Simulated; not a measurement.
# P2S2Ho2, PBE: a self-consistent calculation at fixed positions

Program: an electronic-structure code (development build), plane waves with its own PAW datasets. The cell is a known structure type with other elements put in, at an estimated volume. It was generated, and needn't be a real material.

## Input

Lengths are in Å, energies in eV and positions fractional. Keys for the starting density, mixing and convergence are left out.

```yaml
crystal:
  lattice:
    - [3.93736, 0.0, 0.0]
    - [0.0, 3.93736, 0.0]
    - [0.0, 0.0, 7.131758]
  atoms:
    - { symbol: P, position: [0.75, 0.25, 0.0] }
    - { symbol: P, position: [0.25, 0.75, 0.0] }
    - { symbol: S, position: [0.25, 0.25, 0.6448] }
    - { symbol: S, position: [0.75, 0.75, 0.3552] }
    - { symbol: Ho, position: [0.25, 0.25, 0.22861] }
    - { symbol: Ho, position: [0.75, 0.75, 0.77139] }
kpoints:
  mp_grid: { grid: [5, 5, 3], shift: [0.5, 0.5, 0.5] }
magnetization:
  spin_polarized: false
scf:
  occupations: { method: fermi_dirac }
  lower_state_search: "off"
hamiltonian:
  pseudopotentials: { kind: paw }
  xc: pbe
basis:
  ecutwfc: 420
```

## Result

- Free energy: -25954.3099 eV per cell, -4325.7183 eV per atom (its zero depends on the PAW datasets)
- Energy extrapolated to zero smearing: -25953.7776 eV per cell
- Valence electrons: 64
- k-points at the start of the run: 12
- Spin: not polarised

Electrons near each atom are the smooth valence density's integral over a sphere (radii in Å: P 1.39, S 1.32, Ho 1.40). The spheres may overlap, only waves up to 11 Å⁻¹ are summed, and the values aren't ionic charges.

| Atom | Electrons |
|---|---|
| P 1 | 4.72 |
| P 2 | 4.72 |
| S 3 | 5.21 |
| S 4 | 5.21 |
| Ho 5 | 19.23 |
| Ho 6 | 19.23 |

Long-wave Fourier components of the smooth valence density, as its integral over the cell times exp(-iG·r), in electrons:

| h k l | d, Å | Re | Im |
|---|---|---|---|
| 0 0 1 | 7.132 | 7.06 | 0.00 |
| 0 0 2 | 3.566 | -25.9 | 0.00 |
| 0 1 1 | 3.447 | -24.2 | 0.00 |
| 0 1 -1 | 3.447 | 24.2 | 0.00 |
| 1 0 1 | 3.447 | -24.2 | 0.00 |
| 1 0 -1 | 3.447 | 24.2 | 0.00 |
| 1 1 0 | 2.784 | -27.2 | 0.00 |
| 1 -1 0 | 2.784 | 27.2 | 0.00 |
| 0 1 2 | 2.643 | -10.6 | 0.00 |
| 0 1 -2 | 2.643 | 10.6 | 0.00 |
| 1 0 2 | 2.643 | -10.6 | 0.00 |
| 1 0 -2 | 2.643 | 10.6 | 0.00 |
| 1 1 1 | 2.594 | 1.51 | 0.00 |
| 1 1 -1 | 2.594 | 1.51 | 0.00 |

This state isn't known to be the ground state.
